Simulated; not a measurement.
# La2O2I2, a composed functional: a self-consistent calculation at fixed positions

Program: an electronic-structure code (development build), plane waves with its own PAW datasets. The cell matches entry 9009171 of the Crystallography Open Database, at 1.012 times its volume per atom.

## Input

Lengths are in Å, energies in eV and positions fractional. Keys for the starting density, mixing and convergence are left out.

```yaml
crystal:
  lattice:
    - [4.161198, 0.0, 0.0]
    - [0.0, 4.161198, 0.0]
    - [0.0, 0.0, 9.163874]
  atoms:
    - { symbol: La, position: [0.0, 0.5, 0.135] }
    - { symbol: La, position: [0.5, 0.0, 0.865] }
    - { symbol: O, position: [0.0, 0.0, 0.0] }
    - { symbol: O, position: [0.5, 0.5, 0.0] }
    - { symbol: I, position: [0.0, 0.5, 0.66] }
    - { symbol: I, position: [0.5, 0.0, 0.34] }
kpoints:
  mp_grid: { grid: [4, 4, 2], shift: [0.0, 0.0, 0.5] }
magnetization:
  spin_polarized: false
scf:
  occupations: { method: methfessel_paxton, width: 0.0133 }
  lower_state_search: "off"
hamiltonian:
  pseudopotentials: { kind: paw }
  xc: { exchange: r2scan, correlation: pbe }
basis:
  ecutwfc: 500
```

## Result

- Free energy: -28733.9100 eV per cell, -4788.9850 eV per atom (its zero depends on the PAW datasets)
- Energy extrapolated to zero smearing: -28733.9100 eV per cell
- Valence electrons: 68
- k-points at the start of the run: 6
- Spin: not polarised

Electrons near each atom are the smooth valence density's integral over a sphere (radii in Å: La 1.40, O 0.95, I 1.40). The spheres may overlap, only waves up to 11 Å⁻¹ are summed, and the values aren't ionic charges.

| Atom | Electrons |
|---|---|
| La 1 | 8.16 |
| La 2 | 8.16 |
| O 3 | 5.73 |
| O 4 | 5.73 |
| I 5 | 15.16 |
| I 6 | 15.16 |

Long-wave Fourier components of the smooth valence density, as its integral over the cell times exp(-iG·r), in electrons:

| h k l | d, Å | Re | Im |
|---|---|---|---|
| 0 0 1 | 9.164 | 7.35 | 0.00 |
| 0 0 2 | 4.582 | -2.02 | 0.00 |
| 0 1 1 | 3.789 | 0.00 | -12.2 |
| 0 1 -1 | 3.789 | 0.00 | 12.2 |
| 1 0 1 | 3.789 | 0.00 | 12.2 |
| 1 0 -1 | 3.789 | 0.00 | -12.2 |
| 0 1 2 | 3.080 | 0.00 | 27.1 |
| 0 1 -2 | 3.080 | 0.00 | -27.1 |
| 1 0 2 | 3.080 | 0.00 | -27.1 |
| 1 0 -2 | 3.080 | 0.00 | 27.1 |
| 0 0 3 | 3.055 | 22.8 | 0.00 |
| 1 1 0 | 2.942 | -18.5 | 0.00 |
| 1 -1 0 | 2.942 | -18.5 | 0.00 |
| 1 1 1 | 2.801 | 14.2 | 0.00 |

This state isn't known to be the ground state.
